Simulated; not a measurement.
# Ni3Nb, LDA: a self-consistent calculation at fixed positions

Program: an electronic-structure code (development build), plane waves with its own PAW datasets. The cell is a known structure type with other elements put in, then strained and with its atoms displaced. It was generated, and needn't be a real material.

## Input

Lengths are in Å, energies in eV and positions fractional. Keys for the starting density, mixing and convergence are left out.

```yaml
crystal:
  lattice:
    - [0.043454, 3.606801, 0.027246]
    - [3.668805, 0.043454, 0.008695]
    - [1.84719, 1.797116, -3.71643]
  atoms:
    - { symbol: Ni, position: [0.790296, 0.158456, 0.503869] }
    - { symbol: Ni, position: [0.191071, 0.796138, 0.521043] }
    - { symbol: Nb, position: [0.967244, 0.875493, 0.116163] }
    - { symbol: Ni, position: [0.588892, 0.553893, 0.945088] }
kpoints:
  mp_grid: { grid: [6, 6, 5], shift: [0.0, 0.0, 0.0] }
magnetization:
  spin_polarized: false
scf:
  occupations: { method: fermi_dirac, width: 0.0366 }
  lower_state_search: "off"
hamiltonian:
  pseudopotentials: { kind: paw }
  xc: lda
basis:
  ecutwfc: 420
```

## Result

- Free energy: -21760.7710 eV per cell, -5440.1928 eV per atom (its zero depends on the PAW datasets)
- Energy extrapolated to zero smearing: -21760.7645 eV per cell
- Valence electrons: 67
- k-points at the start of the run: 92
- Spin: not polarised

Electrons near each atom are the smooth valence density's integral over a sphere (radii in Å: Ni 1.38, Nb 1.40). The spheres may overlap, only waves up to 11 Å⁻¹ are summed, and the values aren't ionic charges.

| Atom | Electrons |
|---|---|
| Ni 1 | 18.68 |
| Ni 2 | 18.73 |
| Nb 3 | 11.84 |
| Ni 4 | 18.23 |

Long-wave Fourier components of the smooth valence density, as the integral over the cell of the density times exp(-iG·r), in electrons:

| h k l | d, Å | Re | Im |
|---|---|---|---|
| 0 0 1 | 3.734 | -9.45 | 1.75 |
| 0 1 0 | 3.298 | 3.69 | 11.7 |
| 0 1 1 | 3.287 | -20.1 | -0.53 |
| 1 0 0 | 3.266 | 3.94 | 9.56 |
| 1 0 1 | 3.228 | -14.7 | -0.52 |
| 1 1 1 | 2.603 | -8.45 | -8.31 |
| 1 -1 0 | 2.541 | -1.47 | -4.16 |
| 1 1 0 | 2.149 | 30.7 | -0.69 |
| 1 1 2 | 2.121 | 35.6 | -3.13 |
| 1 -1 -1 | 2.108 | 28.4 | -5.31 |
| 1 -1 1 | 2.094 | 28.2 | -5.19 |
| 0 1 -1 | 2.064 | -15.8 | 9.05 |
| 1 0 -1 | 2.063 | -11.9 | 10.6 |
| 0 1 2 | 2.055 | 3.98 | -6.21 |

This state isn't known to be the ground state. Spin polarisation was switched off, and a magnetic state may lie much lower.
